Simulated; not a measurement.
# F12Rb4K2Bi2, PBEsol: a self-consistent calculation at fixed positions

Program: an electronic-structure code (development build), plane waves with its own PAW datasets. The cell is a crystal's, with a point defect. It was generated, and needn't be a real material.

## Input

Lengths are in Å, energies in eV and positions fractional. Keys for the starting density, mixing and convergence are left out.

```yaml
crystal:
  lattice:
    - [-4.511451, 9.533864, 4.771746]
    - [4.576824, -0.014113, 4.865345]
    - [4.590841, 4.820692, -0.02813]
  atoms:
    - { symbol: F, position: [0.404084, 0.58924, 0.25064] }
    - { symbol: F, position: [0.866904, 0.040024, 0.25904] }
    - { symbol: F, position: [0.105973, 0.927282, 0.240588] }
    - { symbol: F, position: [0.595138, 0.378582, 0.24384] }
    - { symbol: F, position: [0.140608, 0.89408, 0.759436] }
    - { symbol: F, position: [0.60013, 0.361013, 0.8194] }
    - { symbol: F, position: [0.396423, 0.63479, 0.750724] }
    - { symbol: F, position: [0.870445, 0.107786, 0.763763] }
    - { symbol: F, position: [0.095969, 0.327536, 0.797192] }
    - { symbol: F, position: [0.615935, 0.805802, 0.805727] }
    - { symbol: F, position: [0.374262, 0.157453, 0.212926] }
    - { symbol: F, position: [0.883043, 0.665453, 0.246641] }
    - { symbol: Rb, position: [0.256539, 0.735341, 0.488292] }
    - { symbol: K, position: [0.743415, 0.246984, 0.489548] }
    - { symbol: Rb, position: [0.124383, 0.349277, 0.305123] }
    - { symbol: Rb, position: [0.621017, 0.865301, 0.263633] }
    - { symbol: Rb, position: [0.354703, 0.113913, 0.758521] }
    - { symbol: K, position: [0.860419, 0.587737, 0.788138] }
    - { symbol: Bi, position: [0.999156, 0.974381, 0.056517] }
    - { symbol: Bi, position: [0.521668, 0.477545, 0.013284] }
kpoints:
  mp_grid: { grid: [2, 3, 3], shift: [0.0, 0.0, 0.5] }
magnetization:
  spin_polarized: false
scf:
  occupations: { method: fermi_dirac, width: 0.1318 }
  lower_state_search: "off"
hamiltonian:
  pseudopotentials: { kind: paw }
  xc: pbesol
basis:
  ecutwfc: 420
```

## Result

- Free energy: -50001.3393 eV per cell, -2500.0670 eV per atom (its zero depends on the PAW datasets)
- Energy extrapolated to zero smearing: -50001.3393 eV per cell
- Valence electrons: 168
- k-points at the start of the run: 10
- Spin: not polarised

Electrons near each atom are the smooth valence density's integral over a sphere (radii in Å: F 0.96, Rb 1.40, K 1.40, Bi 1.40). The spheres may overlap, only waves up to 11 Å⁻¹ are summed, and the values aren't ionic charges.

| Atom | Electrons |
|---|---|
| F 1 | 6.73 |
| F 2 | 6.81 |
| F 3 | 6.77 |
| F 4 | 6.84 |
| F 5 | 6.67 |
| F 6 | 6.87 |
| F 7 | 6.65 |
| F 8 | 6.64 |
| F 9 | 6.68 |
| F 10 | 6.72 |
| F 11 | 6.67 |
| F 12 | 6.72 |
| Rb 13 | 7.56 |
| K 14 | 7.87 |
| Rb 15 | 7.42 |
| Rb 16 | 7.43 |
| Rb 17 | 7.43 |
| K 18 | 7.76 |
| Bi 19 | 13.33 |
| Bi 20 | 13.79 |

Long-wave Fourier components of the smooth valence density, as its integral over the cell times exp(-iG·r), in electrons:

| h k l | d, Å | Re | Im |
|---|---|---|---|
| 1 0 0 | 10.829 | -2.97 | 2.43 |
| 0 1 0 | 5.841 | 2.32 | -0.60 |
| 1 0 1 | 5.803 | -2.03 | 2.29 |
| 0 1 1 | 5.575 | 0.18 | -5.61 |
| 0 0 1 | 5.506 | 17.9 | -6.16 |
| 1 -1 0 | 5.484 | 27.2 | -5.12 |
| 1 1 1 | 5.466 | 23.9 | -4.28 |
| 2 0 0 | 5.415 | 17.9 | -1.87 |
| 1 1 0 | 4.856 | 36.5 | -1.89 |
| 2 0 1 | 4.797 | 34.9 | -12.2 |
| 1 -1 -1 | 4.567 | 36.2 | 2.39 |
| 2 1 1 | 4.393 | 3.77 | 1.09 |
| 1 0 -1 | 4.330 | -3.99 | 5.34 |
| 2 -1 0 | 4.293 | -1.86 | 1.44 |

This state isn't known to be the ground state.
